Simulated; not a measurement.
# O2La2S, PBE: a self-consistent calculation at fixed positions

Program: an electronic-structure code (development build), plane waves with its own PAW datasets. The cell is strained, with displaced atoms. It was generated, and needn't be a real material.

## Input

Lengths are in Å, energies in eV and positions fractional. Keys for the starting density, mixing and convergence are left out.

```yaml
crystal:
  lattice:
    - [3.926554, -0.051272, 0.093736]
    - [-2.00768, 3.67374, -0.104245]
    - [0.16064, -0.113543, 7.306639]
  atoms:
    - { symbol: O, position: [0.724041, 0.324437, 0.631187] }
    - { symbol: O, position: [0.418457, 0.706037, 0.365384] }
    - { symbol: La, position: [0.622105, 0.32121, 0.267524] }
    - { symbol: La, position: [0.400783, 0.689425, 0.746403] }
    - { symbol: S, position: [0.972699, 0.977928, 0.021561] }
kpoints:
  mp_grid: { grid: [5, 5, 3], shift: [0.5, 0.5, 0.0] }
magnetization:
  spin_polarized: false
scf:
  occupations: { method: fermi_dirac }
  lower_state_search: "off"
hamiltonian:
  pseudopotentials: { kind: paw }
  xc: pbe
basis:
  ecutwfc: 420
```

## Result

- Free energy: -14546.9468 eV per cell, -2909.3894 eV per atom (its zero depends on the PAW datasets)
- Energy extrapolated to zero smearing: -14546.9468 eV per cell
- Valence electrons: 40
- k-points at the start of the run: 38
- Spin: not polarised

Electrons near each atom are the smooth valence density's integral over a sphere (radii in Å: O 0.95, La 1.40, S 1.32). The spheres may overlap, only waves up to 11 Å⁻¹ are summed, and the values aren't ionic charges.

| Atom | Electrons |
|---|---|
| O 1 | 5.59 |
| O 2 | 5.64 |
| La 3 | 8.27 |
| La 4 | 8.15 |
| S 5 | 5.43 |

Long-wave Fourier components of the smooth valence density, as the integral over the cell of the density times exp(-iG·r), in electrons:

| h k l | d, Å | Re | Im |
|---|---|---|---|
| 0 0 1 | 7.298 | -3.74 | -0.79 |
| 0 0 2 | 3.649 | -8.14 | -0.03 |
| 0 1 0 | 3.646 | -4.48 | 0.97 |
| 1 -1 0 | 3.490 | -4.67 | 2.13 |
| 1 0 0 | 3.420 | -9.47 | 3.63 |
| 0 1 -1 | 3.302 | 7.58 | 1.39 |
| 0 1 1 | 3.223 | 4.02 | -0.13 |
| 1 -1 1 | 3.218 | 3.52 | -2.80 |
| 1 0 1 | 3.127 | 6.95 | 0.34 |
| 1 -1 -1 | 3.083 | 8.94 | 1.31 |
| 1 0 -1 | 3.067 | 6.03 | -3.12 |
| 0 1 -2 | 2.619 | 11.5 | 0.00 |
| 1 -1 2 | 2.594 | -1.55 | 1.30 |
| 0 1 2 | 2.541 | -2.20 | -0.05 |

This state isn't known to be the ground state.
